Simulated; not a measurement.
# Li3LaBi2, r2SCAN: a self-consistent calculation at fixed positions

Program: an electronic-structure code (development build), plane waves with its own PAW datasets. The cell is strained, with displaced atoms. It was generated, and needn't be a real material.

## Input

Lengths are in Å, energies in eV and positions fractional. Keys for the starting density, mixing and convergence are left out.

```yaml
crystal:
  lattice:
    - [4.513799, -0.024815, -0.025804]
    - [-2.278389, 3.944158, 0.006472]
    - [-0.041405, -0.011914, 7.700288]
  atoms:
    - { symbol: Li, position: [0.343569, 0.683573, 0.658063] }
    - { symbol: Li, position: [0.67885, 0.313823, 0.374208] }
    - { symbol: Li, position: [0.019815, 0.066236, 0.487249] }
    - { symbol: La, position: [0.031424, 0.006166, 0.994277] }
    - { symbol: Bi, position: [0.348923, 0.696848, 0.249911] }
    - { symbol: Bi, position: [0.670504, 0.341039, 0.743927] }
kpoints:
  mp_grid: { grid: [5, 5, 3], shift: [0.5, 0.5, 0.5] }
magnetization:
  spin_polarized: false
scf:
  occupations: { method: fermi_dirac }
  lower_state_search: "off"
hamiltonian:
  pseudopotentials: { kind: paw }
  xc: r2scan
basis:
  ecutwfc: 500
```

## Result

- Free energy: -31707.0817 eV per cell, -5284.5136 eV per atom (its zero depends on the PAW datasets)
- Energy extrapolated to zero smearing: -31707.0793 eV per cell
- Valence electrons: 50
- k-points at the start of the run: 38
- Spin: not polarised

Electrons near each atom are the smooth valence density's integral over a sphere (radii in Å: Li 1.40, La 1.40, Bi 1.40). The spheres may overlap, only waves up to 11 Å⁻¹ are summed, and the values aren't ionic charges.

| Atom | Electrons |
|---|---|
| Li 1 | 2.84 |
| Li 2 | 2.83 |
| Li 3 | 2.53 |
| La 4 | 8.18 |
| Bi 5 | 13.10 |
| Bi 6 | 13.14 |

Long-wave Fourier components of the smooth valence density, as its integral over the cell times exp(-iG·r), in electrons:

| h k l | d, Å | Re | Im |
|---|---|---|---|
| 0 0 1 | 7.700 | 2.59 | 0.43 |
| 1 -1 0 | 3.933 | -5.64 | -0.74 |
| 0 1 0 | 3.932 | -2.88 | -0.03 |
| 1 0 0 | 3.896 | -5.19 | -0.58 |
| 0 0 2 | 3.850 | -13.3 | 0.15 |
| 1 -1 -1 | 3.514 | -8.57 | -1.91 |
| 0 1 -1 | 3.506 | -9.27 | 3.29 |
| 0 1 1 | 3.497 | 18.0 | -0.86 |
| 1 0 -1 | 3.492 | 17.3 | -2.06 |
| 1 -1 1 | 3.491 | 18.0 | 0.06 |
| 1 0 1 | 3.461 | -8.56 | -0.75 |
| 1 -1 -2 | 2.762 | 10.8 | -0.69 |
| 0 1 -2 | 2.755 | 8.62 | -2.99 |
| 1 0 -2 | 2.754 | 15.4 | -1.65 |

This state isn't known to be the ground state.
